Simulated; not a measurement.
# B2Ir3Er, PBE: a self-consistent calculation at fixed positions

Program: an electronic-structure code (development build), plane waves with its own PAW datasets. The cell matches entry 1510668 of the Crystallography Open Database, at 0.991 times its volume per atom.

## Input

Lengths are in Å, energies in eV and positions fractional. Keys for the starting density, mixing and convergence are left out.

```yaml
crystal:
  lattice:
    - [5.392076, 0.0, 0.0]
    - [2.696038, -4.674828, 0.0]
    - [0.064737, 0.0, -3.09062]
  atoms:
    - { symbol: B, position: [0.333, 0.334, 0.0] }
    - { symbol: B, position: [0.667, 0.666, 0.0] }
    - { symbol: Ir, position: [0.5, 0.5, 0.5] }
    - { symbol: Ir, position: [0.0, 0.5, 0.5] }
    - { symbol: Ir, position: [0.5, 0.0, 0.5] }
    - { symbol: Er, position: [0.0, 0.0, 0.0] }
kpoints:
  mp_grid: { grid: [4, 4, 6], shift: [0.0, 0.0, 0.0] }
magnetization:
  spin_polarized: false
scf:
  occupations: { method: fermi_dirac }
  lower_state_search: "off"
hamiltonian:
  pseudopotentials: { kind: paw }
  xc: pbe
basis:
  ecutwfc: 420
```

## Result

- Free energy: -48207.3283 eV per cell, -8034.5547 eV per atom (its zero depends on the PAW datasets)
- Energy extrapolated to zero smearing: -48207.0172 eV per cell
- Valence electrons: 79
- k-points at the start of the run: 34
- Spin: not polarised

Electrons near each atom are the smooth valence density's integral over a sphere (radii in Å: B 1.15, Ir 1.40, Er 1.40). The spheres may overlap, only waves up to 11 Å⁻¹ are summed, and the values aren't ionic charges.

| Atom | Electrons |
|---|---|
| B 1 | 3.27 |
| B 2 | 3.27 |
| Ir 3 | 16.42 |
| Ir 4 | 16.42 |
| Ir 5 | 16.41 |
| Er 6 | 20.10 |

Long-wave Fourier components of the smooth valence density, as its integral over the cell times exp(-iG·r), in electrons:

| h k l | d, Å | Re | Im |
|---|---|---|---|
| 0 1 0 | 4.675 | 2.47 | 0.00 |
| 1 0 0 | 4.670 | 2.49 | 0.00 |
| 1 1 0 | 4.670 | 2.49 | 0.00 |
| 0 0 1 | 3.091 | -13.0 | 0.00 |
| 1 2 0 | 2.698 | 6.67 | 0.00 |
| 1 -1 0 | 2.698 | 6.67 | 0.00 |
| 2 1 0 | 2.695 | 6.66 | 0.00 |
| 1 0 1 | 2.599 | 20.5 | 0.00 |
| 1 1 1 | 2.599 | 20.5 | 0.00 |
| 0 1 1 | 2.578 | 20.4 | 0.00 |
| 0 1 -1 | 2.578 | 20.4 | 0.00 |
| 1 0 -1 | 2.556 | 20.2 | 0.00 |
| 1 1 -1 | 2.556 | 20.2 | 0.00 |
| 0 2 0 | 2.337 | 33.1 | 0.00 |

This state isn't known to be the ground state.
